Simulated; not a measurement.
# Al3Te, a composed functional: a self-consistent calculation at fixed positions

Program: an electronic-structure code (development build), plane waves with its own PAW datasets. The cell is a known structure type with other elements put in, then strained and with its atoms displaced. It was generated, and needn't be a real material.

## Input

Lengths are in Å, energies in eV and positions fractional. Keys for the starting density, mixing and convergence are left out.

```yaml
crystal:
  lattice:
    - [4.399315, -0.049644, -0.035603]
    - [-0.049644, 4.431438, -0.022414]
    - [-0.035603, -0.022414, 4.243722]
  atoms:
    - { symbol: Al, position: [0.977127, 0.518775, 0.513884] }
    - { symbol: Al, position: [0.48668, 0.002407, 0.48849] }
    - { symbol: Al, position: [0.503632, 0.493374, 0.969813] }
    - { symbol: Te, position: [0.991444, 0.980901, 0.02894] }
kpoints:
  mp_grid: { grid: [4, 4, 4], shift: [0.0, 0.0, 0.0] }
magnetization:
  spin_polarized: false
scf:
  occupations: { method: fermi_dirac }
  lower_state_search: "off"
hamiltonian:
  pseudopotentials: { kind: paw }
  xc: { exchange: r2scan, correlation: pbesol }
basis:
  ecutwfc: 500
```

## Result

- Free energy: -8629.4728 eV per cell, -2157.3682 eV per atom (its zero depends on the PAW datasets)
- Energy extrapolated to zero smearing: -8629.4321 eV per cell
- Valence electrons: 25
- k-points at the start of the run: 36
- Spin: not polarised

Electrons near each atom are the smooth valence density's integral over a sphere (radii in Å: Al 1.40, Te 1.40). The spheres may overlap, only waves up to 11 Å⁻¹ are summed, and the values aren't ionic charges.

| Atom | Electrons |
|---|---|
| Al 1 | 1.88 |
| Al 2 | 1.86 |
| Al 3 | 1.86 |
| Te 4 | 14.14 |

Long-wave Fourier components of the smooth valence density, as its integral over the cell times exp(-iG·r), in electrons:

| h k l | d, Å | Re | Im |
|---|---|---|---|
| 0 1 0 | 4.430 | 10.6 | 1.53 |
| 1 0 0 | 4.398 | 10.7 | 0.77 |
| 0 0 1 | 4.243 | 10.3 | -1.84 |
| 1 -1 0 | 3.157 | 9.28 | -0.91 |
| 1 1 0 | 3.087 | 9.03 | 1.63 |
| 0 1 -1 | 3.081 | 8.72 | 2.99 |
| 1 0 -1 | 3.079 | 8.90 | 2.25 |
| 0 1 1 | 3.048 | 9.09 | -0.87 |
| 1 0 1 | 3.029 | 8.99 | -1.26 |
| 1 -1 -1 | 2.538 | 8.26 | 0.96 |
| 1 -1 1 | 2.528 | 8.01 | -1.95 |
| 1 1 -1 | 2.519 | 7.70 | 2.78 |
| 1 1 1 | 2.474 | 7.93 | -0.07 |
| 0 2 0 | 2.215 | 6.36 | 1.64 |

This state isn't known to be the ground state.
